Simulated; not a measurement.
# Pd4As4S4, revPBE: a self-consistent calculation at fixed positions

Program: an electronic-structure code (development build), plane waves with its own PAW datasets. The cell matches entry 9012262 of the Crystallography Open Database, at 1.012 times its volume per atom.

## Input

Lengths are in Å, energies in eV and positions fractional. Keys for the starting density, mixing and convergence are left out.

```yaml
crystal:
  lattice:
    - [5.97341246, 0.0, 0.0]
    - [0.0, 5.97341246, 0.0]
    - [0.0, 0.0, 5.97341246]
  atoms:
    - { symbol: Pd, position: [0.9997, 0.9997, 0.9997] }
    - { symbol: Pd, position: [0.5003, 0.0003, 0.4997] }
    - { symbol: Pd, position: [0.4997, 0.5003, 0.0003] }
    - { symbol: Pd, position: [0.0003, 0.4997, 0.5003] }
    - { symbol: As, position: [0.6129, 0.6129, 0.6129] }
    - { symbol: As, position: [0.8871, 0.3871, 0.1129] }
    - { symbol: As, position: [0.1129, 0.8871, 0.3871] }
    - { symbol: As, position: [0.3871, 0.1129, 0.8871] }
    - { symbol: S, position: [0.3919, 0.3919, 0.3919] }
    - { symbol: S, position: [0.1081, 0.6081, 0.8919] }
    - { symbol: S, position: [0.8919, 0.1081, 0.6081] }
    - { symbol: S, position: [0.6081, 0.8919, 0.1081] }
kpoints:
  mp_grid: { grid: [3, 3, 3], shift: [0.0, 0.0, 0.0] }
magnetization:
  spin_polarized: false
scf:
  occupations: { method: tetrahedron }
  lower_state_search: "off"
hamiltonian:
  pseudopotentials: { kind: paw }
  xc: revpbe
basis:
  ecutwfc: 420
```

## Result

- Free energy: -50976.6119 eV per cell, -4248.0510 eV per atom (its zero depends on the PAW datasets)
- Valence electrons: 156
- k-points at the start of the run: 4
- Spin: not polarised

Electrons near each atom are the smooth valence density's integral over a sphere (radii in Å: Pd 1.40, As 1.40, S 1.32). The spheres may overlap, only waves up to 11 Å⁻¹ are summed, and the values aren't ionic charges.

| Atom | Electrons |
|---|---|
| Pd 1 | 17.44 |
| Pd 2 | 17.44 |
| Pd 3 | 17.44 |
| Pd 4 | 17.44 |
| As 5 | 14.12 |
| As 6 | 14.12 |
| As 7 | 14.12 |
| As 8 | 14.12 |
| S 9 | 5.39 |
| S 10 | 5.39 |
| S 11 | 5.39 |
| S 12 | 5.39 |

Long-wave Fourier components of the smooth valence density, as its integral over the cell times exp(-iG·r), in electrons:

| h k l | d, Å | Re | Im |
|---|---|---|---|
| 0 1 1 | 4.224 | 0.00 | -15.9 |
| 0 1 -1 | 4.224 | 0.00 | -15.9 |
| 1 0 1 | 4.224 | 0.00 | -15.9 |
| 1 0 -1 | 4.224 | 0.00 | 15.9 |
| 1 1 0 | 4.224 | 0.00 | -15.9 |
| 1 -1 0 | 4.224 | 0.00 | -15.9 |
| 1 1 1 | 3.449 | 26.4 | -8.86 |
| 1 1 -1 | 3.449 | 26.4 | 8.86 |
| 1 -1 1 | 3.449 | 26.4 | 8.86 |
| 1 -1 -1 | 3.449 | 26.4 | -8.86 |
| 0 0 2 | 2.987 | 54.5 | 0.00 |
| 0 2 0 | 2.987 | 54.5 | 0.00 |
| 2 0 0 | 2.987 | 54.5 | 0.00 |
| 0 1 2 | 2.671 | 0.00 | 21.3 |

This state isn't known to be the ground state.
